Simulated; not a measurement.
# Ag4Sb2, PBEsol: a self-consistent calculation at fixed positions

Program: an electronic-structure code (development build), plane waves with its own PAW datasets. The cell is a crystal's, with a point defect. It was generated, and needn't be a real material.

## Input

Lengths are in Å, energies in eV and positions fractional. Keys for the starting density, mixing and convergence are left out.

```yaml
crystal:
  lattice:
    - [2.31266, 4.046058, -0.007078]
    - [-2.34289, 4.063511, 0.004092]
    - [-0.009383, -2.706192, 8.132416]
  atoms:
    - { symbol: Ag, position: [0.098724, 0.147625, 0.416046] }
    - { symbol: Ag, position: [0.903194, 0.845029, 0.574762] }
    - { symbol: Ag, position: [0.469655, 0.427296, 0.309589] }
    - { symbol: Ag, position: [0.530286, 0.56876, 0.685885] }
    - { symbol: Sb, position: [0.233808, 0.233993, 0.748567] }
    - { symbol: Sb, position: [0.720832, 0.731608, 0.216119] }
kpoints:
  mp_grid: { grid: [5, 5, 3], shift: [0.0, 0.0, 0.0] }
magnetization:
  spin_polarized: false
scf:
  occupations: { method: fermi_dirac, width: 0.0116 }
  lower_state_search: "off"
hamiltonian:
  pseudopotentials: { kind: paw }
  xc: pbesol
basis:
  ecutwfc: 420
```

## Result

- Free energy: -42903.5666 eV per cell, -7150.5944 eV per atom (its zero depends on the PAW datasets)
- Energy extrapolated to zero smearing: -42903.5659 eV per cell
- Valence electrons: 106
- k-points at the start of the run: 38
- Spin: not polarised

Electrons near each atom are the smooth valence density's integral over a sphere (radii in Å: Ag 1.40, Sb 1.40). The spheres may overlap, only waves up to 11 Å⁻¹ are summed, and the values aren't ionic charges.

| Atom | Electrons |
|---|---|
| Ag 1 | 18.14 |
| Ag 2 | 18.12 |
| Ag 3 | 18.16 |
| Ag 4 | 18.18 |
| Sb 5 | 13.11 |
| Sb 6 | 13.02 |

Long-wave Fourier components of the smooth valence density, as its integral over the cell times exp(-iG·r), in electrons:

| h k l | d, Å | Re | Im |
|---|---|---|---|
| 0 0 1 | 8.131 | -42.0 | -0.79 |
| 0 0 2 | 4.066 | -25.9 | -4.35 |
| 1 1 -1 | 4.000 | -12.5 | -0.25 |
| 0 1 0 | 3.998 | -9.74 | 0.04 |
| 1 0 0 | 3.968 | -5.73 | -0.29 |
| 1 1 0 | 3.847 | 3.32 | -4.92 |
| 0 1 -1 | 3.840 | -2.90 | 0.03 |
| 1 0 -1 | 3.827 | -17.9 | -0.44 |
| 0 1 1 | 3.380 | -7.21 | 2.87 |
| 1 1 -2 | 3.378 | -7.97 | 1.56 |
| 1 0 1 | 3.352 | -3.09 | 4.26 |
| 1 1 1 | 3.117 | -8.76 | -1.35 |
| 1 0 -2 | 3.111 | 10.8 | -0.10 |
| 0 1 -2 | 3.111 | -4.18 | 0.60 |

This state isn't known to be the ground state.
